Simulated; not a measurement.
# K4Ag2S8Nb2, r2SCAN: a self-consistent calculation at fixed positions

Program: an electronic-structure code (development build), plane waves with its own PAW datasets. The cell is a slab in vacuum. It was generated, and needn't be a real material.

## Input

Lengths are in Å, energies in eV and positions fractional. Keys for the starting density, mixing and convergence are left out.

```yaml
crystal:
  lattice:
    - [7.285375, 0.0, 0.0]
    - [1.188064, -11.721793, 0.0]
    - [0.0, 0.0, 21.77761992]
  atoms:
    - { symbol: K, position: [0.716463, 0.11299, 0.39030895] }
    - { symbol: K, position: [0.528554, 0.312488, 0.5439093] }
    - { symbol: K, position: [0.943078, 0.782112, 0.60969105] }
    - { symbol: K, position: [0.164136, 0.590681, 0.45234056] }
    - { symbol: Ag, position: [0.616026, 0.748747, 0.46919379] }
    - { symbol: Ag, position: [0.056546, 0.178891, 0.52972669] }
    - { symbol: S, position: [0.821971, 0.044863, 0.56393589] }
    - { symbol: S, position: [0.329916, 0.092317, 0.47226592] }
    - { symbol: S, position: [0.447462, 0.373934, 0.40064902] }
    - { symbol: S, position: [0.940361, 0.337506, 0.47239703] }
    - { symbol: S, position: [0.851531, 0.857194, 0.43022761] }
    - { symbol: S, position: [0.335366, 0.808657, 0.51735393] }
    - { symbol: S, position: [0.244805, 0.537571, 0.60812645] }
    - { symbol: S, position: [0.702937, 0.569387, 0.54635437] }
    - { symbol: Nb, position: [0.454049, 0.648997, 0.59741136] }
    - { symbol: Nb, position: [0.22562, 0.22478, 0.40756505] }
kpoints:
  mp_grid: { grid: [3, 2, 1], shift: [0.0, 0.5, 0.0] }
magnetization:
  spin_polarized: false
scf:
  occupations: { method: fermi_dirac }
  lower_state_search: "off"
hamiltonian:
  pseudopotentials: { kind: paw }
  xc: r2scan
efield:
  axis: 3
  dipole_correction: true
basis:
  ecutwfc: 500
```

## Result

- Free energy: -37756.4861 eV per cell, -2359.7804 eV per atom (its zero depends on the PAW datasets)
- Energy extrapolated to zero smearing: -37756.2507 eV per cell
- Valence electrons: 148
- k-points at the start of the run: 3
- Spin: not polarised

Electrons near each atom are the smooth valence density's integral over a sphere (radii in Å: K 1.40, Ag 1.40, S 1.32, Nb 1.40). The spheres may overlap, only waves up to 11 Å⁻¹ are summed, and the values aren't ionic charges.

| Atom | Electrons |
|---|---|
| K 1 | 7.80 |
| K 2 | 7.80 |
| K 3 | 7.79 |
| K 4 | 7.79 |
| Ag 5 | 18.10 |
| Ag 6 | 18.11 |
| S 7 | 5.04 |
| S 8 | 5.43 |
| S 9 | 5.18 |
| S 10 | 5.21 |
| S 11 | 5.09 |
| S 12 | 5.22 |
| S 13 | 5.48 |
| S 14 | 5.35 |
| Nb 15 | 11.47 |
| Nb 16 | 11.22 |

Long-wave Fourier components of the smooth valence density, as its integral over the cell times exp(-iG·r), in electrons:

| h k l | d, Å | Re | Im |
|---|---|---|---|
| 0 0 1 | 21.778 | -132 | 0.34 |
| 0 1 0 | 11.722 | -1.59 | -1.00 |
| 0 0 2 | 10.889 | 92.4 | -0.05 |
| 0 1 1 | 10.322 | -13.2 | -6.16 |
| 0 1 -1 | 10.322 | 14.4 | 8.54 |
| 0 1 2 | 7.978 | 20.2 | 8.94 |
| 0 1 -2 | 7.978 | -16.6 | -12.1 |
| 0 0 3 | 7.259 | -44.7 | -0.94 |
| 1 0 0 | 7.248 | -4.94 | -3.69 |
| 1 0 1 | 6.877 | 4.65 | 5.28 |
| 1 0 -1 | 6.877 | 3.14 | 0.43 |
| 1 1 0 | 6.463 | -2.08 | -9.79 |
| 1 1 1 | 6.196 | 6.64 | 27.0 |
| 1 1 -1 | 6.196 | -0.19 | 0.32 |

This state isn't known to be the ground state.
